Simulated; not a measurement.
# DyO6ReBa2, r2SCAN +U: a self-consistent calculation at fixed positions

Program: an electronic-structure code (development build), plane waves with its own PAW datasets. The cell matches entry 1534224 of the Crystallography Open Database, at 1.016 times its volume per atom.

## Input

Lengths are in Å, energies in eV and positions fractional. Keys for the starting density, mixing and convergence are left out.

```yaml
crystal:
  lattice:
    - [0.0, 4.218082, 4.218082]
    - [4.218082, 0.0, 4.218082]
    - [4.218082, 4.218082, 0.0]
  atoms:
    - { symbol: Dy, position: [0.5, 0.5, 0.5], spin: 5.0 }
    - { symbol: O, position: [0.75, 0.25, 0.25] }
    - { symbol: O, position: [0.25, 0.75, 0.25] }
    - { symbol: O, position: [0.25, 0.75, 0.75] }
    - { symbol: O, position: [0.75, 0.25, 0.75] }
    - { symbol: O, position: [0.25, 0.25, 0.75] }
    - { symbol: O, position: [0.75, 0.75, 0.25] }
    - { symbol: Re, position: [0.0, 0.0, 0.0], spin: -2.0 }
    - { symbol: Ba, position: [0.25, 0.25, 0.25] }
    - { symbol: Ba, position: [0.75, 0.75, 0.75] }
kpoints:
  mp_grid: { grid: [4, 4, 4], shift: [0.0, 0.0, 0.0] }
magnetization:
  spin_polarized: true
scf:
  occupations: { method: methfessel_paxton, width: 0.1427 }
hamiltonian:
  pseudopotentials: { kind: paw }
  xc: r2scan
  hubbard:
    sites: [{ species: Dy, l: f, u: 3.33, j: 0.46 }]
    projectors: atomic
basis:
  ecutwfc: 500
```

## Result

- Free energy: -36850.8859 eV per cell, -3685.0886 eV per atom (its zero depends on the PAW datasets)
- Energy extrapolated to zero smearing: -36850.8855 eV per cell
- Valence electrons: 91
- k-points at the start of the run: 36 (the crystal's symmetry wasn't imposed)
- Spin: collinear
- Total spin moment of the cell: about 3.0 μB

Electrons near each atom are the smooth valence density's integral over a sphere (radii in Å: Dy 1.40, O 0.95, Re 1.40, Ba 1.40). The spheres may overlap, only waves up to 11 Å⁻¹ are summed, and the values aren't ionic charges. The spin moments are the program's own, from other spheres that don't overlap.

| Atom | Electrons | Spin moment, μB |
|---|---|---|
| Dy 1 | 18.43 | 4.92 |
| O 2 | 5.71 | -0.03 |
| O 3 | 5.71 | -0.03 |
| O 4 | 5.71 | -0.03 |
| O 5 | 5.71 | -0.03 |
| O 6 | 5.71 | -0.03 |
| O 7 | 5.71 | -0.03 |
| Re 8 | 13.47 | -1.15 |
| Ba 9 | 7.35 | 0.00 |
| Ba 10 | 7.35 | 0.00 |

Eigenvalues of the Hubbard occupation matrices (spin up; spin down):

- Dy 1 4f: 1.00 1.00 1.00 1.00 1.00 1.00 1.00; 0.02 0.02 0.02 0.05 0.05 0.94 0.99

Long-wave Fourier components of the smooth valence density, as its integral over the cell times exp(-iG·r), in electrons:

| h k l | d, Å | Re | Im |
|---|---|---|---|
| 0 0 1 | 4.871 | -4.80 | 0.00 |
| 0 1 0 | 4.871 | -4.79 | 0.00 |
| 1 0 0 | 4.871 | -4.79 | 0.00 |
| 1 1 1 | 4.871 | -4.79 | 0.00 |
| 0 1 1 | 4.218 | 25.4 | 0.00 |
| 1 0 1 | 4.218 | 25.4 | 0.00 |
| 1 1 0 | 4.218 | 25.4 | 0.00 |
| 0 1 -1 | 2.983 | 18.1 | 0.00 |
| 1 0 -1 | 2.983 | 18.1 | 0.00 |
| 1 1 2 | 2.983 | 18.1 | 0.00 |
| 1 2 1 | 2.983 | 18.2 | 0.00 |
| 1 -1 0 | 2.983 | 18.2 | 0.00 |
| 2 1 1 | 2.983 | 18.2 | 0.00 |
| 0 1 2 | 2.544 | -4.40 | 0.00 |

This state isn't known to be the ground state. An open f shell has many self-consistent states, and a run often ends in a higher one.
